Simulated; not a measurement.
# Y2Se4, a composed functional: a self-consistent calculation at fixed positions

Program: an electronic-structure code (development build), plane waves with its own PAW datasets. The cell is a known structure type with other elements put in, at an estimated volume. It was generated, and needn't be a real material.

## Input

Lengths are in Å, energies in eV and positions fractional. Keys for the starting density, mixing and convergence are left out.

```yaml
crystal:
  lattice:
    - [1.757208, 3.043572, 0.0]
    - [-1.757208, 3.043572, 0.0]
    - [0.0, 0.0, 13.814525]
  atoms:
    - { symbol: "Y", position: [0.33333, 0.33334, 0.25] }
    - { symbol: "Y", position: [0.66666, 0.66667, 0.75] }
    - { symbol: Se, position: [0.33333, 0.33334, 0.625] }
    - { symbol: Se, position: [0.66666, 0.66667, 0.125] }
    - { symbol: Se, position: [0.33333, 0.33334, 0.875] }
    - { symbol: Se, position: [0.66667, 0.66667, 0.375] }
kpoints:
  mp_grid: { grid: [4, 4, 1], shift: [0, 0, 0] }
magnetization:
  spin_polarized: false
scf:
  occupations: { method: fermi_dirac }
hamiltonian:
  pseudopotentials: { kind: paw }
  xc:
    exchange: pbe
    correlation: pbe
    exx: { coeff: 0.236, omega: 0.285 }
basis:
  ecutwfc: 420
```

## Result

The hybrid ran on the mesh above. Its free energy and density were then corrected to a 6×6×2 mesh, by adding the change that a PBE run showed between the two meshes.

- Free energy: -29588.5058 eV per cell, -4931.4176 eV per atom (its zero depends on the PAW datasets)
- Valence electrons: 86
- k-points at the start of the run: 4
- Spin: not polarised

Electrons near each atom are the smooth valence density's integral over a sphere (radii in Å: Y 1.40, Se 1.40). The spheres may overlap, only waves up to 11 Å⁻¹ are summed, and the values aren't ionic charges.

| Atom | Electrons |
|---|---|
| Y 1 | 9.23 |
| Y 2 | 9.23 |
| Se 3 | 15.09 |
| Se 4 | 15.09 |
| Se 5 | 15.09 |
| Se 6 | 15.09 |

Long-wave Fourier components of the smooth valence density, as its integral over the cell times exp(-iG·r), in electrons:

| h k l | d, Å | Re | Im |
|---|---|---|---|
| 0 0 2 | 6.907 | -18.4 | 0.00 |
| 0 0 4 | 3.454 | -35.2 | 0.00 |
| 0 1 0 | 3.044 | -27.5 | 0.00 |
| 1 0 0 | 3.044 | -27.5 | 0.00 |
| 1 1 0 | 3.044 | -27.5 | 0.00 |
| 0 1 1 | 2.972 | 17.6 | 0.00 |
| 0 1 -1 | 2.972 | -17.6 | 0.00 |
| 1 0 1 | 2.972 | 17.6 | 0.00 |
| 1 0 -1 | 2.972 | -17.6 | 0.00 |
| 1 1 1 | 2.972 | -17.6 | 0.00 |
| 1 1 -1 | 2.972 | 17.6 | 0.00 |
| 0 1 2 | 2.785 | 5.07 | 0.00 |
| 0 1 -2 | 2.785 | 5.07 | 0.00 |
| 1 0 2 | 2.785 | 5.07 | 0.00 |

This state isn't known to be the ground state.
